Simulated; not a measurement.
# V4H8, PBE: a self-consistent calculation at fixed positions

Program: an electronic-structure code (development build), plane waves with its own PAW datasets. The cell is a slab in vacuum. It was generated, and needn't be a real material.

## Input

Lengths are in Å, energies in eV and positions fractional. Keys for the starting density, mixing and convergence are left out.

```yaml
crystal:
  lattice:
    - [3.033634, 0.0, 0.0]
    - [0.089286, -4.300742, 0.0]
    - [0.0, 0.0, 16.764493]
  atoms:
    - { symbol: V, position: [0.249468, 0.232229, 0.045394] }
    - { symbol: V, position: [0.72979, 0.730167, 0.138496] }
    - { symbol: V, position: [0.252339, 0.218352, 0.230345] }
    - { symbol: V, position: [0.768111, 0.729667, 0.317863] }
    - { symbol: H, position: [0.733198, 0.502897, 0.043694] }
    - { symbol: H, position: [0.211302, 0.968599, 0.141376] }
    - { symbol: H, position: [0.704198, 0.493031, 0.225661] }
    - { symbol: H, position: [0.228804, 0.97159, 0.320061] }
    - { symbol: H, position: [0.758878, 0.995027, 0.049425] }
    - { symbol: H, position: [0.273235, 0.478586, 0.141989] }
    - { symbol: H, position: [0.744218, 0.989414, 0.237142] }
    - { symbol: H, position: [0.249675, 0.46785, 0.317057] }
kpoints:
  mp_grid: { grid: [6, 4, 1], shift: [0.0, 0.0, 0.0] }
magnetization:
  spin_polarized: false
scf:
  occupations: { method: fermi_dirac }
  lower_state_search: "off"
hamiltonian:
  pseudopotentials: { kind: paw }
  xc: pbe
basis:
  ecutwfc: 420
```

## Result

- Free energy: -11775.1757 eV per cell, -981.2646 eV per atom (its zero depends on the PAW datasets)
- Energy extrapolated to zero smearing: -11775.0069 eV per cell
- Valence electrons: 60
- k-points at the start of the run: 14
- Spin: not polarised

Electrons near each atom are the smooth valence density's integral over a sphere (radii in Å: V 1.40, H 0.66). The spheres may overlap, only waves up to 11 Å⁻¹ are summed, and the values aren't ionic charges.

| Atom | Electrons |
|---|---|
| V 1 | 12.07 |
| V 2 | 12.43 |
| V 3 | 12.47 |
| V 4 | 12.22 |
| H 5 | 0.69 |
| H 6 | 0.74 |
| H 7 | 0.74 |
| H 8 | 0.72 |
| H 9 | 0.72 |
| H 10 | 0.73 |
| H 11 | 0.76 |
| H 12 | 0.71 |

Long-wave Fourier components of the smooth valence density, as its integral over the cell times exp(-iG·r), in electrons:

| h k l | d, Å | Re | Im |
|---|---|---|---|
| 0 0 1 | 16.765 | 19.3 | -43.5 |
| 0 0 2 | 8.382 | -13.5 | -14.3 |
| 0 0 3 | 5.588 | 4.99 | -0.47 |
| 0 1 0 | 4.301 | 0.59 | 0.20 |
| 0 0 4 | 4.191 | 2.60 | -13.0 |
| 0 1 1 | 4.166 | 5.05 | -8.52 |
| 0 1 -1 | 4.166 | -3.19 | -8.09 |
| 0 1 2 | 3.826 | -5.15 | -7.48 |
| 0 1 -2 | 3.826 | 5.19 | -6.09 |
| 0 1 3 | 3.408 | 3.30 | -0.73 |
| 0 1 -3 | 3.408 | -3.33 | -2.89 |
| 0 0 5 | 3.353 | -5.20 | -3.64 |
| 1 0 0 | 3.033 | -0.32 | -0.10 |
| 0 1 4 | 3.002 | 4.64 | -18.9 |

This state isn't known to be the ground state.
